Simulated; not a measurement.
# Sb2Te4Sn, r2SCAN: a self-consistent calculation at fixed positions

Program: an electronic-structure code (development build), plane waves with its own PAW datasets. The cell is strained, with displaced atoms. It was generated, and needn't be a real material.

## Input

Lengths are in Å, energies in eV and positions fractional. Keys for the starting density, mixing and convergence are left out.

```yaml
crystal:
  lattice:
    - [4.211059, -0.089858, 0.11318]
    - [-2.183349, 3.888879, -0.042245]
    - [-1.766457, 1.379665, 14.049312]
  atoms:
    - { symbol: Sb, position: [0.319449, 0.471719, 0.304092] }
    - { symbol: Sb, position: [0.483454, 0.402391, 0.723353] }
    - { symbol: Te, position: [0.162311, 0.856918, 0.425563] }
    - { symbol: Te, position: [0.830966, 0.102137, 0.579799] }
    - { symbol: Sn, position: [0.931911, 0.981428, 0.986494] }
    - { symbol: Te, position: [0.320016, 0.758316, 0.831589] }
    - { symbol: Te, position: [0.701947, 0.319169, 0.158072] }
kpoints:
  mp_grid: { grid: [5, 5, 2], shift: [0.5, 0.0, 0.5] }
magnetization:
  spin_polarized: false
scf:
  occupations: { method: fermi_dirac }
  lower_state_search: "off"
hamiltonian:
  pseudopotentials: { kind: paw }
  xc: r2scan
basis:
  ecutwfc: 500
```

## Result

- Free energy: -47015.5852 eV per cell, -6716.5122 eV per atom (its zero depends on the PAW datasets)
- Energy extrapolated to zero smearing: -47015.5572 eV per cell
- Valence electrons: 108
- k-points at the start of the run: 25
- Spin: not polarised

Electrons near each atom are the smooth valence density's integral over a sphere (radii in Å: Sb 1.40, Te 1.40, Sn 1.40). The spheres may overlap, only waves up to 11 Å⁻¹ are summed, and the values aren't ionic charges.

| Atom | Electrons |
|---|---|
| Sb 1 | 12.95 |
| Sb 2 | 13.01 |
| Te 3 | 14.05 |
| Te 4 | 14.00 |
| Sn 5 | 11.96 |
| Te 6 | 14.17 |
| Te 7 | 14.01 |

Long-wave Fourier components of the smooth valence density, as the integral over the cell of the density times exp(-iG·r), in electrons:

| h k l | d, Å | Re | Im |
|---|---|---|---|
| 0 0 1 | 14.086 | -5.17 | 2.75 |
| 0 0 2 | 7.043 | -7.76 | 4.54 |
| 0 0 3 | 4.695 | -1.89 | -3.65 |
| 0 1 0 | 3.822 | 2.54 | -3.59 |
| 0 1 1 | 3.785 | -8.88 | 8.37 |
| 1 -1 -1 | 3.726 | 7.79 | -4.32 |
| 1 -1 0 | 3.724 | 0.31 | 3.55 |
| 1 0 0 | 3.627 | -2.73 | -5.45 |
| 0 1 -1 | 3.599 | 4.77 | -6.68 |
| 1 0 -1 | 3.543 | -2.64 | 14.0 |
| 0 0 4 | 3.521 | -1.38 | -1.56 |
| 0 1 2 | 3.509 | 3.26 | 8.44 |
| 1 -1 -2 | 3.491 | 1.55 | 2.27 |
| 1 -1 1 | 3.487 | -6.21 | 1.53 |

This state isn't known to be the ground state.
